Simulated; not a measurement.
# Ta2S2P, PBEsol: a self-consistent calculation at fixed positions

Program: an electronic-structure code (development build), plane waves with its own PAW datasets. The cell is a known structure type with other elements put in, at an estimated volume. It was generated, and needn't be a real material.

## Input

Lengths are in Å, energies in eV and positions fractional. Keys for the starting density, mixing and convergence are left out.

```yaml
crystal:
  lattice:
    - [3.409762, 0.0, 0.0]
    - [-1.704881, 2.952943, 0.0]
    - [0.0, 0.0, 8.91503]
  atoms:
    - { symbol: Ta, position: [0.3333, 0.6667, 0.141] }
    - { symbol: Ta, position: [0.6667, 0.3333, 0.859] }
    - { symbol: S, position: [0.3333, 0.6667, 0.667] }
    - { symbol: S, position: [0.6667, 0.3333, 0.333] }
    - { symbol: P, position: [0.0, 0.0, 0.0] }
kpoints:
  mp_grid: { grid: [6, 6, 2], shift: [0.0, 0.0, 0.0] }
magnetization:
  spin_polarized: false
scf:
  occupations: { method: fermi_dirac }
  lower_state_search: "off"
hamiltonian:
  pseudopotentials: { kind: paw }
  xc: pbesol
basis:
  ecutwfc: 420
```

## Result

- Free energy: -22126.4359 eV per cell, -4425.2872 eV per atom (its zero depends on the PAW datasets)
- Energy extrapolated to zero smearing: -22126.4060 eV per cell
- Valence electrons: 43
- k-points at the start of the run: 26
- Spin: not polarised

Electrons near each atom are the smooth valence density's integral over a sphere (radii in Å: Ta 1.40, S 1.32, P 1.39). The spheres may overlap, only waves up to 11 Å⁻¹ are summed, and the values aren't ionic charges.

| Atom | Electrons |
|---|---|
| Ta 1 | 11.53 |
| Ta 2 | 11.53 |
| S 3 | 5.25 |
| S 4 | 5.25 |
| P 5 | 5.96 |

Long-wave Fourier components of the smooth valence density, as its integral over the cell times exp(-iG·r), in electrons:

| h k l | d, Å | Re | Im |
|---|---|---|---|
| 0 0 1 | 8.915 | 14.0 | 0.00 |
| 0 0 2 | 4.457 | -4.58 | 0.00 |
| 0 0 3 | 2.972 | -4.44 | 0.00 |
| 1 0 0 | 2.953 | -7.17 | 0.00 |
| 0 1 0 | 2.953 | -7.17 | 0.00 |
| 1 -1 0 | 2.953 | -7.18 | 0.00 |
| 1 0 1 | 2.803 | -5.74 | 0.00 |
| 1 0 -1 | 2.803 | 3.48 | 0.00 |
| 0 1 1 | 2.803 | 3.48 | 0.00 |
| 0 1 -1 | 2.803 | -5.74 | 0.00 |
| 1 -1 1 | 2.803 | 3.47 | 0.00 |
| 1 -1 -1 | 2.803 | -5.74 | 0.00 |
| 0 1 2 | 2.462 | 13.9 | 0.00 |
| 0 1 -2 | 2.462 | -8.06 | 0.00 |

This state isn't known to be the ground state.
